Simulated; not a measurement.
# Ca11S12, r2SCAN: a self-consistent calculation at fixed positions

Program: an electronic-structure code (development build), plane waves with its own PAW datasets. The cell is a crystal's, with a point defect. It was generated, and needn't be a real material.

## Input

Lengths are in Å, energies in eV and positions fractional. Keys for the starting density, mixing and convergence are left out.

```yaml
crystal:
  lattice:
    - [0.0, 5.66917759, 5.66917759]
    - [5.66917759, 0.0, 5.66917759]
    - [8.50376639, 8.50376639, 0.0]
  atoms:
    - { symbol: Ca, position: [0.0, 0.0, 0.333333333] }
    - { symbol: Ca, position: [0.0, 0.0, 0.666666667] }
    - { symbol: Ca, position: [0.0, 0.5, 0.0] }
    - { symbol: Ca, position: [0.0, 0.5, 0.333333333] }
    - { symbol: Ca, position: [0.0, 0.5, 0.666666667] }
    - { symbol: Ca, position: [0.5, 0.0, 0.0] }
    - { symbol: Ca, position: [0.5, 0.0, 0.333333333] }
    - { symbol: Ca, position: [0.5, 0.0, 0.666666667] }
    - { symbol: Ca, position: [0.5, 0.5, 0.0] }
    - { symbol: Ca, position: [0.5, 0.5, 0.333333333] }
    - { symbol: Ca, position: [0.5, 0.5, 0.666666667] }
    - { symbol: S, position: [0.25, 0.25, 0.166666667] }
    - { symbol: S, position: [0.25, 0.25, 0.5] }
    - { symbol: S, position: [0.261549755, 0.261549755, 0.825633496], spin: 0.1667 }
    - { symbol: S, position: [0.261549755, 0.738450245, 0.174366504], spin: 0.1667 }
    - { symbol: S, position: [0.25, 0.75, 0.5] }
    - { symbol: S, position: [0.261549755, 0.738450245, 0.825633496], spin: 0.1667 }
    - { symbol: S, position: [0.738450245, 0.261549755, 0.174366504], spin: 0.1667 }
    - { symbol: S, position: [0.75, 0.25, 0.5] }
    - { symbol: S, position: [0.738450245, 0.261549755, 0.825633496], spin: 0.1667 }
    - { symbol: S, position: [0.738450245, 0.738450245, 0.174366504], spin: 0.1667 }
    - { symbol: S, position: [0.75, 0.75, 0.5] }
    - { symbol: S, position: [0.75, 0.75, 0.833333333] }
kpoints:
  mp_grid: { grid: [3, 3, 2], shift: [0.0, 0.0, 0.0] }
magnetization:
  spin_polarized: true
scf:
  occupations: { method: fermi_dirac }
hamiltonian:
  pseudopotentials: { kind: paw }
  xc: r2scan
basis:
  ecutwfc: 500
total_charge: -1
```

## Result

- Free energy: -30953.9595 eV per cell, -1345.8243 eV per atom (its zero depends on the PAW datasets)
- Energy extrapolated to zero smearing: -30953.8409 eV per cell
- Valence electrons: 183
- k-points at the start of the run: 8
- Spin: collinear, with every site's spin moment under 0.01 μB

Electrons near each atom are the smooth valence density's integral over a sphere (radii in Å: Ca 1.40, S 1.32). The spheres may overlap, only waves up to 11 Å⁻¹ are summed, and the values aren't ionic charges.

| Atom | Electrons |
|---|---|
| Ca 1 | 8.46 |
| Ca 2 | 8.46 |
| Ca 3 | 8.45 |
| Ca 4 | 8.46 |
| Ca 5 | 8.46 |
| Ca 6 | 8.45 |
| Ca 7 | 8.46 |
| Ca 8 | 8.46 |
| Ca 9 | 8.45 |
| Ca 10 | 8.56 |
| Ca 11 | 8.56 |
| S 12 | 5.45 |
| S 13 | 5.45 |
| S 14 | 5.39 |
| S 15 | 5.39 |
| S 16 | 5.44 |
| S 17 | 5.39 |
| S 18 | 5.39 |
| S 19 | 5.44 |
| S 20 | 5.39 |
| S 21 | 5.39 |
| S 22 | 5.45 |
| S 23 | 5.45 |

Long-wave Fourier components of the smooth valence density, as its integral over the cell times exp(-iG·r), in electrons:

| h k l | d, Å | Re | Im |
|---|---|---|---|
| 0 0 1 | 9.819 | -10.6 | 0.00 |
| 1 1 1 | 6.943 | -10.3 | 0.00 |
| 0 1 1 | 6.546 | -9.11 | 0.00 |
| 1 0 1 | 6.546 | -9.11 | 0.00 |
| 0 1 0 | 6.546 | -10.7 | 0.00 |
| 1 0 0 | 6.546 | -10.7 | 0.00 |
| 1 1 2 | 5.669 | -10.1 | 0.00 |
| 1 1 0 | 5.669 | -7.70 | 0.00 |
| 0 0 2 | 4.910 | -9.97 | 0.00 |
| 0 1 2 | 4.763 | -6.60 | 0.00 |
| 1 0 2 | 4.763 | -6.60 | 0.00 |
| 1 0 -1 | 4.763 | -8.53 | 0.00 |
| 0 1 -1 | 4.763 | -8.53 | 0.00 |
| 1 1 3 | 4.009 | -6.51 | 0.00 |

This state isn't known to be the ground state.
